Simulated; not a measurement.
# P4Cu4Hf4, LDA +U: a self-consistent calculation at fixed positions

Program: an electronic-structure code (development build), plane waves with its own PAW datasets. The cell is strained, with displaced atoms. It was generated, and needn't be a real material.

## Input

Lengths are in Å, energies in eV and positions fractional. Keys for the starting density, mixing and convergence are left out.

```yaml
crystal:
  lattice:
    - [5.553658, 3.185615, -0.066649]
    - [-3.91943, 6.747071, 0.379266]
    - [1.589193, 3.514669, 6.229036]
  atoms:
    - { symbol: P, position: [0.071626, 0.18355, 0.213605] }
    - { symbol: P, position: [0.085603, 0.659306, 0.217555] }
    - { symbol: P, position: [0.530986, 0.960895, 0.234664] }
    - { symbol: P, position: [0.531291, 0.426813, 0.261518] }
    - { symbol: Cu, position: [0.34007, 0.830562, 0.613418] }
    - { symbol: Cu, position: [0.33997, 0.344459, 0.64386] }
    - { symbol: Cu, position: [0.859209, 0.090298, 0.61738] }
    - { symbol: Cu, position: [0.823914, 0.59054, 0.633706] }
    - { symbol: Hf, position: [0.950416, 0.00294, 0.054642] }
    - { symbol: Hf, position: [0.026776, 0.489073, 0.979308] }
    - { symbol: Hf, position: [0.509576, 0.768593, 0.007779] }
    - { symbol: Hf, position: [0.500106, 0.235446, 0.999171] }
kpoints:
  mp_grid: { grid: [3, 3, 3], shift: [0.0, 0.5, 0.0] }
magnetization:
  spin_polarized: false
scf:
  occupations: { method: methfessel_paxton, width: 0.0752 }
  lower_state_search: "off"
hamiltonian:
  pseudopotentials: { kind: paw }
  xc: lda
  hubbard:
    projectors: all-electron-ortho-atomic
    sites: [{ species: Cu, l: d, u: 3.72, j: 0.61 }]
basis:
  ecutwfc: 420
```

## Result

- Free energy: -91026.8836 eV per cell, -7585.5736 eV per atom (its zero depends on the PAW datasets)
- Energy extrapolated to zero smearing: -91026.8843 eV per cell
- Valence electrons: 200
- k-points at the start of the run: 14
- Spin: not polarised

Electrons near each atom are the smooth valence density's integral over a sphere (radii in Å: P 1.39, Cu 1.40, Hf 1.40). The spheres may overlap, only waves up to 11 Å⁻¹ are summed, and the values aren't ionic charges.

| Atom | Electrons |
|---|---|
| P 1 | 4.77 |
| P 2 | 4.49 |
| P 3 | 4.90 |
| P 4 | 4.31 |
| Cu 5 | 18.23 |
| Cu 6 | 18.27 |
| Cu 7 | 18.16 |
| Cu 8 | 18.11 |
| Hf 9 | 23.94 |
| Hf 10 | 23.75 |
| Hf 11 | 23.83 |
| Hf 12 | 23.99 |

Eigenvalues of the Hubbard occupation matrices (for one spin):

- Cu 5 3d: 0.97 0.98 0.99 0.99 0.99
- Cu 6 3d: 0.97 0.98 0.98 0.99 0.99
- Cu 7 3d: 0.97 0.98 0.98 0.99 0.99
- Cu 8 3d: 0.98 0.98 0.98 0.99 0.99

Long-wave Fourier components of the smooth valence density, as its integral over the cell times exp(-iG·r), in electrons:

| h k l | d, Å | Re | Im |
|---|---|---|---|
| 0 1 0 | 7.212 | 3.40 | -2.51 |
| 0 0 1 | 6.144 | 43.5 | 29.0 |
| 0 1 1 | 5.938 | 3.75 | -17.7 |
| 1 0 0 | 5.725 | -2.03 | 2.04 |
| 1 0 1 | 5.631 | -0.65 | 0.60 |
| 1 -1 0 | 4.929 | -0.87 | 13.8 |
| 1 1 1 | 4.880 | -10.6 | 2.37 |
| 1 1 0 | 4.141 | -3.72 | 6.18 |
| 1 -1 1 | 4.098 | -2.39 | 5.75 |
| 0 1 -1 | 3.982 | 1.32 | 8.68 |
| 0 2 1 | 3.815 | -1.88 | -2.20 |
| 1 -1 -1 | 3.633 | -7.77 | 12.0 |
| 0 2 0 | 3.606 | 0.65 | 1.15 |
| 1 1 2 | 3.566 | -5.66 | -16.2 |

This state isn't known to be the ground state.
